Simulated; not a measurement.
# Sn2S2Ni3, r2SCAN +U: a self-consistent calculation at fixed positions

Program: an electronic-structure code (development build), plane waves with its own PAW datasets. The cell is strained, with displaced atoms. It was generated, and needn't be a real material.

## Input

Lengths are in Å, energies in eV and positions fractional. Keys for the starting density, mixing and convergence are left out.

```yaml
crystal:
  lattice:
    - [2.770667, 1.586321, 4.485243]
    - [-2.822941, 1.62137, 4.505142]
    - [0.004216, -3.201278, 4.492892]
  atoms:
    - { symbol: Sn, position: [0.497036, 0.480111, 0.515648] }
    - { symbol: S, position: [0.27508, 0.18222, 0.204579] }
    - { symbol: S, position: [0.781104, 0.776715, 0.812822] }
    - { symbol: Ni, position: [0.477516, 0.515233, 0.028799] }
    - { symbol: Ni, position: [0.006725, 0.47654, 0.477982] }
    - { symbol: Ni, position: [0.509946, 0.023957, 0.454195] }
    - { symbol: Sn, position: [0.967743, 0.016518, 0.013601] }
kpoints:
  mp_grid: { grid: [4, 4, 4], shift: [0.5, 0.5, 0.5] }
magnetization:
  spin_polarized: true
scf:
  occupations: { method: fermi_dirac }
hamiltonian:
  pseudopotentials: { kind: paw }
  xc: r2scan
  hubbard:
    projectors: all-electron-ortho-atomic
    sites: [{ species: Ni, l: d, u_eff: 2.77 }]
basis:
  ecutwfc: 500
```

## Result

- Free energy: -31422.6952 eV per cell, -4488.9565 eV per atom (its zero depends on the PAW datasets)
- Energy extrapolated to zero smearing: -31422.6561 eV per cell
- Valence electrons: 94
- k-points at the start of the run: 32
- Spin: collinear
- Total spin moment of the cell: about 0.0 μB

Electrons near each atom are the smooth valence density's integral over a sphere (radii in Å: Sn 1.40, S 1.32, Ni 1.38). The spheres may overlap, only waves up to 11 Å⁻¹ are summed, and the values aren't ionic charges. The spin moments are the program's own, from other spheres that don't overlap.

| Atom | Electrons | Spin moment, μB |
|---|---|---|
| Sn 1 | 12.12 | -0.01 |
| S 2 | 5.77 | -0.01 |
| S 3 | 5.33 | -0.01 |
| Ni 4 | 17.95 | -0.41 |
| Ni 5 | 17.68 | 0.59 |
| Ni 6 | 18.16 | -0.09 |
| Sn 7 | 12.17 | 0.00 |

Long-wave Fourier components of the smooth valence density, as the integral over the cell of the density times exp(-iG·r), in electrons:

| h k l | d, Å | Re | Im |
|---|---|---|---|
| 0 1 0 | 4.582 | -13.3 | -5.30 |
| 0 0 1 | 4.525 | -12.4 | -9.54 |
| 1 0 0 | 4.520 | -15.7 | 0.02 |
| 1 1 1 | 4.494 | 41.6 | 3.02 |
| 1 0 1 | 3.930 | -2.62 | 4.52 |
| 0 1 1 | 3.925 | -1.53 | 4.35 |
| 1 1 0 | 3.914 | -2.25 | 5.03 |
| 1 -1 0 | 2.797 | 5.72 | 4.55 |
| 0 1 -1 | 2.795 | 7.54 | 7.04 |
| 1 2 1 | 2.779 | 5.78 | -2.38 |
| 1 0 -1 | 2.765 | 5.88 | -3.89 |
| 1 1 2 | 2.758 | 5.43 | -15.1 |
| 2 1 1 | 2.753 | 4.69 | 3.50 |
| 1 -1 1 | 2.389 | 35.2 | 7.14 |

This state isn't known to be the ground state.
